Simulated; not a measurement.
# CoS4H2, PBE: a self-consistent calculation at fixed positions

Program: an electronic-structure code (development build), plane waves with its own PAW datasets. The cell is a known structure type with other elements put in, then strained and with its atoms displaced. It was generated, and needn't be a real material.

## Input

Lengths are in Å, energies in eV and positions fractional. Keys for the starting density, mixing and convergence are left out.

```yaml
crystal:
  lattice:
    - [-0.006128, 3.063927, -0.026315]
    - [3.444253, -1.580325, 4.836171]
    - [2.655694, 0.036121, -4.823348]
  atoms:
    - { symbol: Co, position: [0.045857, 0.006688, 0.992886] }
    - { symbol: S, position: [0.314816, 0.719928, 0.029999] }
    - { symbol: S, position: [0.668272, 0.312831, 0.977599] }
    - { symbol: S, position: [0.118344, 0.214194, 0.428754] }
    - { symbol: S, position: [0.865821, 0.783697, 0.556379] }
    - { symbol: H, position: [0.251479, 0.522211, 0.288753] }
    - { symbol: H, position: [0.78459, 0.498418, 0.683088] }
kpoints:
  mp_grid: { grid: [6, 4, 4], shift: [0.0, 0.0, 0.5] }
magnetization:
  spin_polarized: false
scf:
  occupations: { method: fermi_dirac }
  lower_state_search: "off"
hamiltonian:
  pseudopotentials: { kind: paw }
  xc: pbe
basis:
  ecutwfc: 420
```

## Result

- Free energy: -8761.3957 eV per cell, -1251.6280 eV per atom (its zero depends on the PAW datasets)
- Energy extrapolated to zero smearing: -8761.3128 eV per cell
- Valence electrons: 43
- k-points at the start of the run: 48
- Spin: not polarised

Electrons near each atom are the smooth valence density's integral over a sphere (radii in Å: Co 1.39, S 1.32, H 0.66). The spheres may overlap, only waves up to 11 Å⁻¹ are summed, and the values aren't ionic charges.

| Atom | Electrons |
|---|---|
| Co 1 | 17.13 |
| S 2 | 5.19 |
| S 3 | 5.15 |
| S 4 | 5.10 |
| S 5 | 5.09 |
| H 6 | 0.44 |
| H 7 | 0.44 |

Long-wave Fourier components of the smooth valence density, as its integral over the cell times exp(-iG·r), in electrons:

| h k l | d, Å | Re | Im |
|---|---|---|---|
| 0 1 0 | 5.340 | 13.0 | -0.26 |
| 0 0 1 | 4.963 | 15.0 | 0.05 |
| 0 1 -1 | 4.823 | 13.0 | -1.11 |
| 0 1 1 | 3.038 | 9.45 | -0.04 |
| 1 -1 0 | 2.954 | 12.5 | -3.45 |
| 0 2 -1 | 2.942 | 13.4 | -1.04 |
| 1 0 0 | 2.936 | 13.2 | -3.51 |
| 0 1 -2 | 2.751 | 7.83 | -1.41 |
| 1 -1 1 | 2.692 | 7.72 | -2.91 |
| 0 2 0 | 2.670 | 5.74 | -0.46 |
| 1 0 -1 | 2.661 | 9.30 | -4.14 |
| 0 0 2 | 2.482 | 15.9 | 0.92 |
| 0 2 -2 | 2.411 | 5.35 | -1.11 |
| 1 0 1 | 2.411 | 5.17 | -2.99 |

This state isn't known to be the ground state.
